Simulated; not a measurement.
# GaHGeCa, HSE06: a self-consistent calculation at fixed positions

Program: an electronic-structure code (development build), plane waves with its own PAW datasets. The cell matches entry 4124018 of the Crystallography Open Database, at 1.035 times its volume per atom.

## Input

Lengths are in Å, energies in eV and positions fractional. Keys for the starting density, mixing and convergence are left out.

```yaml
crystal:
  lattice:
    - [2.099112, 3.635764, 0.0]
    - [-2.099112, 3.635764, 0.0]
    - [0.0, 0.0, 4.854219]
  atoms:
    - { symbol: Ga, position: [0.6667, 0.6666, 0.5652] }
    - { symbol: H, position: [0.6667, 0.6666, 0.9293] }
    - { symbol: Ge, position: [0.3333, 0.3334, 0.4243] }
    - { symbol: Ca, position: [0.0, 0.0, 0.0] }
kpoints:
  mp_grid: { grid: [3, 3, 3], shift: [0, 0, 0] }
magnetization:
  spin_polarized: false
scf:
  occupations: { method: gaussian, width: 0.1202 }
hamiltonian:
  pseudopotentials: { kind: paw }
  xc: hse06
basis:
  ecutwfc: 420
```

## Result

The hybrid ran on the mesh above. Its free energy and density were then corrected to a 5×5×4 mesh, by adding the change that a PBE run showed between the two meshes.

- Free energy: -9914.6448 eV per cell, -2478.6612 eV per atom (its zero depends on the PAW datasets)
- Valence electrons: 38
- k-points at the start of the run: 10
- Spin: not polarised

Electrons near each atom are the smooth valence density's integral over a sphere (radii in Å: Ga 1.40, H 0.66, Ge 1.40, Ca 1.40). The spheres may overlap, only waves up to 11 Å⁻¹ are summed, and the values aren't ionic charges.

| Atom | Electrons |
|---|---|
| Ga 1 | 12.22 |
| H 2 | 0.68 |
| Ge 3 | 13.09 |
| Ca 4 | 8.36 |

Long-wave Fourier components of the smooth valence density, as its integral over the cell times exp(-iG·r), in electrons:

| h k l | d, Å | Re | Im |
|---|---|---|---|
| 0 0 1 | 4.854 | -12.4 | -0.71 |
| 0 1 0 | 3.636 | -4.42 | -0.01 |
| 1 0 0 | 3.636 | -4.41 | -0.01 |
| 1 1 0 | 3.636 | -4.41 | 0.01 |
| 0 1 1 | 2.910 | 6.28 | 1.03 |
| 0 1 -1 | 2.910 | 20.5 | 0.51 |
| 1 0 1 | 2.910 | 6.27 | 1.03 |
| 1 0 -1 | 2.910 | 20.5 | 0.51 |
| 1 1 1 | 2.910 | 20.5 | -0.51 |
| 1 1 -1 | 2.910 | 6.27 | -1.03 |
| 0 0 2 | 2.427 | 15.3 | 1.44 |
| 1 2 0 | 2.099 | 19.0 | 0.00 |
| 1 -1 0 | 2.099 | 19.0 | 0.00 |
| 2 1 0 | 2.099 | 19.0 | 0.00 |

This state isn't known to be the ground state.
